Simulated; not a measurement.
# CCl4, PBE: a self-consistent calculation at fixed positions

Program: an electronic-structure code (development build), plane waves with its own PAW datasets. The system is an isolated atom, molecule or cluster in a periodic box.

## Input

Lengths are in Å, energies in eV and positions fractional. Keys for the starting density, mixing and convergence are left out.

```yaml
crystal:
  lattice:
    - [13.404012, 0.0, 0.0]
    - [0.0, 13.016818, 0.0]
    - [0.0, 0.0, 13.168304]
  atoms:
    - { symbol: C, position: [0.496745789, 0.53396445, 0.52500846] }
    - { symbol: Cl, position: [0.507525944, 0.564491217, 0.397552908] }
    - { symbol: Cl, position: [0.609438002, 0.575025294, 0.602447092] }
    - { symbol: Cl, position: [0.390561998, 0.597820466, 0.584742986] }
    - { symbol: Cl, position: [0.478986898, 0.402179534, 0.531903871] }
kpoints:
  mp_grid: { grid: [1, 1, 1], shift: [0.0, 0.0, 0.0] }
magnetization:
  spin_polarized: false
scf:
  occupations: { method: fermi_dirac, width: 0.054 }
  lower_state_search: "off"
hamiltonian:
  pseudopotentials: { kind: paw }
  xc: pbe
basis:
  ecutwfc: 420
```

## Result

- Free energy: -4569.4272 eV per cell, -913.8854 eV per atom (its zero depends on the PAW datasets)
- Energy extrapolated to zero smearing: -4569.4272 eV per cell
- Valence electrons: 32
- k-points at the start of the run: 1
- Spin: not polarised

Electrons near each atom are the smooth valence density's integral over a sphere (radii in Å: C 1.06, Cl 1.28). The spheres may overlap, only waves up to 11 Å⁻¹ are summed, and the values aren't ionic charges.

| Atom | Electrons |
|---|---|
| C 1 | 4.08 |
| Cl 2 | 6.37 |
| Cl 3 | 6.20 |
| Cl 4 | 6.27 |
| Cl 5 | 6.37 |

Long-wave Fourier components of the smooth valence density, as its integral over the cell times exp(-iG·r), in electrons:

| h k l | d, Å | Re | Im |
|---|---|---|---|
| 1 0 0 | 13.404 | -27.7 | -0.63 |
| 0 0 1 | 13.168 | -27.0 | 5.40 |
| 0 1 0 | 13.017 | -26.9 | 6.53 |
| 1 0 1 | 9.394 | 23.4 | -2.69 |
| 1 0 -1 | 9.394 | 23.5 | 4.48 |
| 1 1 0 | 9.338 | 23.3 | -4.64 |
| 1 -1 0 | 9.338 | 23.5 | 5.01 |
| 0 1 1 | 9.257 | 21.2 | -9.00 |
| 0 1 -1 | 9.257 | 24.2 | -0.53 |
| 1 1 1 | 7.617 | -18.9 | 5.74 |
| 1 1 -1 | 7.617 | -20.7 | 0.14 |
| 1 -1 1 | 7.617 | -20.4 | -1.18 |
| 1 -1 -1 | 7.617 | -19.3 | -6.57 |
| 2 0 0 | 6.702 | 17.6 | 1.12 |

This state isn't known to be the ground state.
